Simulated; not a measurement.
# BiKS2, a composed functional: a self-consistent calculation at fixed positions

Program: an electronic-structure code (development build), plane waves with its own PAW datasets. The cell is a known structure type with other elements put in, then strained and with its atoms displaced. It was generated, and needn't be a real material.

## Input

Lengths are in Å, energies in eV and positions fractional. Keys for the starting density, mixing and convergence are left out.

```yaml
crystal:
  lattice:
    - [4.184599, -0.005105, -0.017486]
    - [-2.09672, 3.663559, 0.016193]
    - [-2.12525, 1.23837, 7.693574]
  atoms:
    - { symbol: Bi, position: [0.546772, 0.532922, 0.509847] }
    - { symbol: K, position: [0.996964, 0.01604, 0.991778] }
    - { symbol: S, position: [0.177653, 0.733298, 0.727252] }
    - { symbol: S, position: [0.744254, 0.28718, 0.303364] }
kpoints:
  mp_grid: { grid: [5, 5, 3], shift: [0.0, 0.5, 0.5] }
magnetization:
  spin_polarized: false
scf:
  occupations: { method: fermi_dirac }
  lower_state_search: "off"
hamiltonian:
  pseudopotentials: { kind: paw }
  xc: { exchange: r2scan, correlation: pbe }
basis:
  ecutwfc: 500
```

## Result

- Free energy: -15767.1563 eV per cell, -3941.7891 eV per atom (its zero depends on the PAW datasets)
- Energy extrapolated to zero smearing: -15767.1563 eV per cell
- Valence electrons: 36
- k-points at the start of the run: 38
- Spin: not polarised

Electrons near each atom are the smooth valence density's integral over a sphere (radii in Å: Bi 1.40, K 1.40, S 1.32). The spheres may overlap, only waves up to 11 Å⁻¹ are summed, and the values aren't ionic charges.

| Atom | Electrons |
|---|---|
| Bi 1 | 12.54 |
| K 2 | 7.84 |
| S 3 | 5.31 |
| S 4 | 5.27 |

Long-wave Fourier components of the smooth valence density, as the integral over the cell of the density times exp(-iG·r), in electrons:

| h k l | d, Å | Re | Im |
|---|---|---|---|
| 0 0 1 | 7.682 | -7.81 | 1.49 |
| 0 0 2 | 3.841 | 9.02 | 0.71 |
| 0 1 0 | 3.613 | -4.43 | 1.38 |
| 1 -1 -1 | 3.597 | -2.08 | 1.10 |
| 1 0 0 | 3.582 | -1.53 | 3.00 |
| 0 1 1 | 3.493 | 8.29 | -1.68 |
| 1 0 -1 | 3.467 | 8.15 | -4.47 |
| 1 -1 0 | 3.459 | 8.22 | -2.12 |
| 1 -1 -2 | 3.088 | 17.7 | 2.92 |
| 0 1 -1 | 3.084 | 18.7 | -1.75 |
| 1 0 1 | 3.064 | 17.6 | -1.58 |
| 0 1 2 | 2.872 | 0.62 | 1.68 |
| 1 0 -2 | 2.859 | -1.37 | 1.39 |
| 1 -1 1 | 2.842 | -1.29 | 2.15 |

This state isn't known to be the ground state.
